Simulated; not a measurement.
# SbMn2Na3O6, PBE: a self-consistent calculation at fixed positions

Program: an electronic-structure code (development build), plane waves with its own PAW datasets. The cell is a slab in vacuum. It was generated, and needn't be a real material.

## Input

Lengths are in Å, energies in eV and positions fractional. Keys for the starting density, mixing and convergence are left out.

```yaml
crystal:
  lattice:
    - [5.708889, 0.0, 0.0]
    - [-2.769052, 4.875153, 0.0]
    - [0.0, 0.0, 14.134134]
  atoms:
    - { symbol: Sb, position: [0.306092, 0.287683, 0.33672] }
    - { symbol: Mn, position: [0.990043, 0.64135, 0.330878] }
    - { symbol: Mn, position: [0.65887, 0.993598, 0.338041] }
    - { symbol: Na, position: [0.625626, 0.620788, 0.136831] }
    - { symbol: Na, position: [0.94687, 0.264396, 0.148618] }
    - { symbol: Na, position: [0.308159, 0.967814, 0.155759] }
    - { symbol: O, position: [0.673423, 0.960667, 0.053133] }
    - { symbol: O, position: [0.287692, 0.621852, 0.258301] }
    - { symbol: O, position: [0.61596, 0.308532, 0.252793] }
    - { symbol: O, position: [0.968427, 0.670042, 0.046424] }
    - { symbol: O, position: [0.992509, 0.016317, 0.260164] }
    - { symbol: O, position: [0.245961, 0.258366, 0.038818] }
kpoints:
  mp_grid: { grid: [4, 4, 1], shift: [0.5, 0.0, 0.0] }
magnetization:
  spin_polarized: false
scf:
  occupations: { method: fermi_dirac }
  lower_state_search: "off"
hamiltonian:
  pseudopotentials: { kind: paw }
  xc: pbe
basis:
  ecutwfc: 420
```

## Result

- Free energy: -22128.3634 eV per cell, -1844.0303 eV per atom (its zero depends on the PAW datasets)
- Energy extrapolated to zero smearing: -22127.8342 eV per cell
- Valence electrons: 108
- k-points at the start of the run: 8
- Spin: not polarised

Electrons near each atom are the smooth valence density's integral over a sphere (radii in Å: Sb 1.40, Mn 1.40, Na 1.40, O 0.95). The spheres may overlap, only waves up to 11 Å⁻¹ are summed, and the values aren't ionic charges.

| Atom | Electrons |
|---|---|
| Sb 1 | 13.17 |
| Mn 2 | 14.04 |
| Mn 3 | 13.96 |
| Na 4 | 8.49 |
| Na 5 | 8.56 |
| Na 6 | 8.43 |
| O 7 | 5.27 |
| O 8 | 5.55 |
| O 9 | 5.59 |
| O 10 | 5.22 |
| O 11 | 5.63 |
| O 12 | 5.21 |

Long-wave Fourier components of the smooth valence density, as its integral over the cell times exp(-iG·r), in electrons:

| h k l | d, Å | Re | Im |
|---|---|---|---|
| 0 0 1 | 14.134 | 10.1 | -81.4 |
| 0 0 2 | 7.067 | -29.0 | 4.24 |
| 1 0 0 | 4.964 | 3.93 | 0.29 |
| 1 -1 0 | 4.889 | 1.37 | 0.52 |
| 0 1 0 | 4.875 | 5.14 | -3.09 |
| 0 0 3 | 4.711 | 27.9 | -5.62 |
| 1 0 1 | 4.684 | 1.22 | -0.72 |
| 1 0 -1 | 4.684 | 1.60 | 3.39 |
| 1 -1 1 | 4.620 | 4.06 | 1.76 |
| 1 -1 -1 | 4.620 | 4.10 | -0.48 |
| 0 1 1 | 4.609 | -1.91 | -2.24 |
| 0 1 -1 | 4.609 | 3.77 | 4.46 |
| 1 0 2 | 4.062 | 2.28 | 3.02 |
| 1 0 -2 | 4.062 | -1.45 | 1.00 |

This state isn't known to be the ground state.
